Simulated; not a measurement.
# Ir4Sb4S4, a composed functional: a self-consistent calculation at fixed positions

Program: an electronic-structure code (development build), plane waves with its own PAW datasets. The cell matches entry 9001248 of the Crystallography Open Database, at 0.988 times its volume per atom.

## Input

Lengths are in Å, energies in eV and positions fractional. Keys for the starting density, mixing and convergence are left out.

```yaml
crystal:
  lattice:
    - [6.00048564, 0.0, 0.0]
    - [0.0, 6.00048564, 0.0]
    - [0.0, 0.0, 6.00048564]
  atoms:
    - { symbol: Ir, position: [0.9933, 0.2612, 0.0022] }
    - { symbol: Ir, position: [0.0067, 0.7388, 0.5022] }
    - { symbol: Ir, position: [0.5067, 0.2612, 0.5022] }
    - { symbol: Ir, position: [0.4933, 0.7388, 0.0022] }
    - { symbol: Sb, position: [0.3776, 0.6276, 0.3776] }
    - { symbol: Sb, position: [0.6224, 0.3724, 0.8776] }
    - { symbol: Sb, position: [0.1224, 0.6276, 0.8776] }
    - { symbol: Sb, position: [0.8776, 0.3724, 0.3776] }
    - { symbol: S, position: [0.6224, 0.8724, 0.6224] }
    - { symbol: S, position: [0.3776, 0.1276, 0.1224] }
    - { symbol: S, position: [0.8776, 0.8724, 0.1224] }
    - { symbol: S, position: [0.1224, 0.1276, 0.6224] }
kpoints:
  mp_grid: { grid: [3, 3, 3], shift: [0.5, 0.5, 0.5] }
magnetization:
  spin_polarized: false
scf:
  occupations: { method: fermi_dirac }
  lower_state_search: "off"
hamiltonian:
  pseudopotentials: { kind: paw }
  xc:
    exchange: { pbe: { weight: 1.0, kappa: 0.553, mu: 0.2678 } }
    correlation: lyp
basis:
  ecutwfc: 420
```

## Result

- Free energy: -77591.6607 eV per cell, -6465.9717 eV per atom (its zero depends on the PAW datasets)
- Energy extrapolated to zero smearing: -77591.6605 eV per cell
- Valence electrons: 152
- k-points at the start of the run: 8
- Spin: not polarised

Electrons near each atom are the smooth valence density's integral over a sphere (radii in Å: Ir 1.40, Sb 1.40, S 1.32). The spheres may overlap, only waves up to 11 Å⁻¹ are summed, and the values aren't ionic charges.

| Atom | Electrons |
|---|---|
| Ir 1 | 16.38 |
| Ir 2 | 16.38 |
| Ir 3 | 16.38 |
| Ir 4 | 16.38 |
| Sb 5 | 13.62 |
| Sb 6 | 13.62 |
| Sb 7 | 13.62 |
| Sb 8 | 13.62 |
| S 9 | 5.44 |
| S 10 | 5.44 |
| S 11 | 5.44 |
| S 12 | 5.44 |

Long-wave Fourier components of the smooth valence density, as its integral over the cell times exp(-iG·r), in electrons:

| h k l | d, Å | Re | Im |
|---|---|---|---|
| 0 1 0 | 6.000 | -26.3 | 0.00 |
| 1 1 0 | 4.243 | 16.7 | 0.00 |
| 1 -1 0 | 4.243 | -16.7 | 0.00 |
| 1 1 1 | 3.464 | -10.2 | -25.7 |
| 1 1 -1 | 3.464 | 10.2 | -25.7 |
| 1 -1 1 | 3.464 | 10.2 | 25.7 |
| 1 -1 -1 | 3.464 | -10.2 | 25.7 |
| 0 0 2 | 3.000 | 41.6 | 23.8 |
| 0 2 0 | 3.000 | -41.1 | 0.00 |
| 2 0 0 | 3.000 | 41.5 | 0.00 |
| 0 1 2 | 2.683 | -3.38 | -28.2 |
| 0 1 -2 | 2.683 | -3.38 | 28.2 |
| 1 2 0 | 2.683 | -28.6 | 0.00 |
| 1 -2 0 | 2.683 | 28.6 | 0.00 |

This state isn't known to be the ground state.
